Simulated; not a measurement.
# SrHGeGa, PBE: a self-consistent calculation at fixed positions

Program: an electronic-structure code (development build), plane waves with its own PAW datasets. The cell is disordered. It was generated, and needn't be a real material.

## Input

Lengths are in Å, energies in eV and positions fractional. Keys for the starting density, mixing and convergence are left out.

```yaml
crystal:
  lattice:
    - [4.675825, 0.518449, 0.347044]
    - [0.410068, 4.570889, -0.829148]
    - [-0.285384, -0.380293, 4.191459]
  atoms:
    - { symbol: Sr, position: [0.964146, 0.411951, 0.947777] }
    - { symbol: H, position: [0.731324, 0.002754, 0.399881] }
    - { symbol: Ge, position: [0.272787, 0.942008, 0.298767] }
    - { symbol: Ga, position: [0.464957, 0.449187, 0.467674] }
kpoints:
  mp_grid: { grid: [4, 4, 5], shift: [0.5, 0.5, 0.5] }
magnetization:
  spin_polarized: false
scf:
  occupations: { method: fermi_dirac }
  lower_state_search: "off"
hamiltonian:
  pseudopotentials: { kind: paw }
  xc: pbe
basis:
  ecutwfc: 420
```

## Result

- Free energy: -11637.5730 eV per cell, -2909.3932 eV per atom (its zero depends on the PAW datasets)
- Energy extrapolated to zero smearing: -11637.5400 eV per cell
- Valence electrons: 38
- k-points at the start of the run: 40
- Spin: not polarised

Electrons near each atom are the smooth valence density's integral over a sphere (radii in Å: Sr 1.40, H 0.66, Ge 1.40, Ga 1.40). The spheres may overlap, only waves up to 11 Å⁻¹ are summed, and the values aren't ionic charges.

| Atom | Electrons |
|---|---|
| Sr 1 | 8.11 |
| H 2 | 0.54 |
| Ge 3 | 12.83 |
| Ga 4 | 12.02 |

Long-wave Fourier components of the smooth valence density, as its integral over the cell times exp(-iG·r), in electrons:

| h k l | d, Å | Re | Im |
|---|---|---|---|
| 1 0 0 | 4.633 | -5.82 | -11.7 |
| 0 1 0 | 4.409 | -4.22 | -2.73 |
| 0 0 1 | 4.056 | -8.42 | -11.2 |
| 1 1 0 | 3.544 | 6.80 | -8.38 |
| 0 1 -1 | 3.503 | -2.67 | 8.58 |
| 1 0 1 | 3.127 | 4.11 | 9.98 |
| 1 0 -1 | 2.982 | 22.7 | 0.66 |
| 1 1 -1 | 2.951 | -4.68 | -0.71 |
| 1 -1 0 | 2.931 | 0.01 | -7.14 |
| 1 -1 1 | 2.660 | -18.1 | 5.16 |
| 0 1 1 | 2.645 | 4.85 | -7.99 |
| 1 1 1 | 2.454 | -15.5 | -8.27 |
| 2 0 0 | 2.317 | 1.37 | 6.79 |
| 2 1 0 | 2.231 | -15.4 | -8.36 |

This state isn't known to be the ground state.
